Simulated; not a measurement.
# Au3CsS2, r2SCAN: a self-consistent calculation at fixed positions

Program: an electronic-structure code (development build), plane waves with its own PAW datasets. The cell is a known structure type with other elements put in, then strained and with its atoms displaced. It was generated, and needn't be a real material.

## Input

Lengths are in Å, energies in eV and positions fractional. Keys for the starting density, mixing and convergence are left out.

```yaml
crystal:
  lattice:
    - [6.012363, -0.037753, -0.185992]
    - [-3.038877, 5.313967, 0.01957]
    - [-0.158969, -0.072466, 5.002937]
  atoms:
    - { symbol: Au, position: [0.551982, 0.044873, 0.990436] }
    - { symbol: Au, position: [0.020155, 0.502322, 0.01295] }
    - { symbol: Au, position: [0.481142, 0.462207, 0.021727] }
    - { symbol: Cs, position: [0.969473, 0.993349, 0.529754] }
    - { symbol: S, position: [0.671627, 0.332603, 0.36637] }
    - { symbol: S, position: [0.316091, 0.667855, 0.659914] }
kpoints:
  mp_grid: { grid: [4, 4, 4], shift: [0.5, 0.0, 0.0] }
magnetization:
  spin_polarized: false
scf:
  occupations: { method: cold, width: 0.0459 }
  lower_state_search: "off"
hamiltonian:
  pseudopotentials: { kind: paw }
  xc: r2scan
basis:
  ecutwfc: 500
```

## Result

- Free energy: -46990.3533 eV per cell, -7831.7255 eV per atom (its zero depends on the PAW datasets)
- Energy extrapolated to zero smearing: -46990.3533 eV per cell
- Valence electrons: 78
- k-points at the start of the run: 32
- Spin: not polarised

Electrons near each atom are the smooth valence density's integral over a sphere (radii in Å: Au 1.40, Cs 1.40, S 1.32). The spheres may overlap, only waves up to 11 Å⁻¹ are summed, and the values aren't ionic charges.

| Atom | Electrons |
|---|---|
| Au 1 | 17.85 |
| Au 2 | 17.81 |
| Au 3 | 17.84 |
| Cs 4 | 6.69 |
| S 5 | 5.35 |
| S 6 | 5.25 |

Long-wave Fourier components of the smooth valence density, as the integral over the cell of the density times exp(-iG·r), in electrons:

| h k l | d, Å | Re | Im |
|---|---|---|---|
| 0 1 0 | 5.293 | -14.8 | -7.77 |
| 1 -1 0 | 5.253 | -15.3 | 1.31 |
| 1 0 0 | 5.191 | -13.3 | 2.19 |
| 0 0 1 | 4.994 | 36.0 | -0.95 |
| 1 0 -1 | 3.729 | -19.4 | -0.88 |
| 1 -1 -1 | 3.695 | -10.7 | 1.57 |
| 0 1 -1 | 3.686 | -10.7 | -10.9 |
| 0 1 1 | 3.581 | -20.2 | -2.25 |
| 1 -1 1 | 3.548 | -19.5 | -0.78 |
| 1 0 1 | 3.482 | -10.6 | 0.73 |
| 1 -2 0 | 3.061 | -2.64 | 0.76 |
| 1 1 0 | 3.024 | -2.29 | 13.4 |
| 2 -1 0 | 3.002 | -4.44 | -0.09 |
| 1 1 -1 | 2.654 | -13.7 | 10.8 |

This state isn't known to be the ground state.
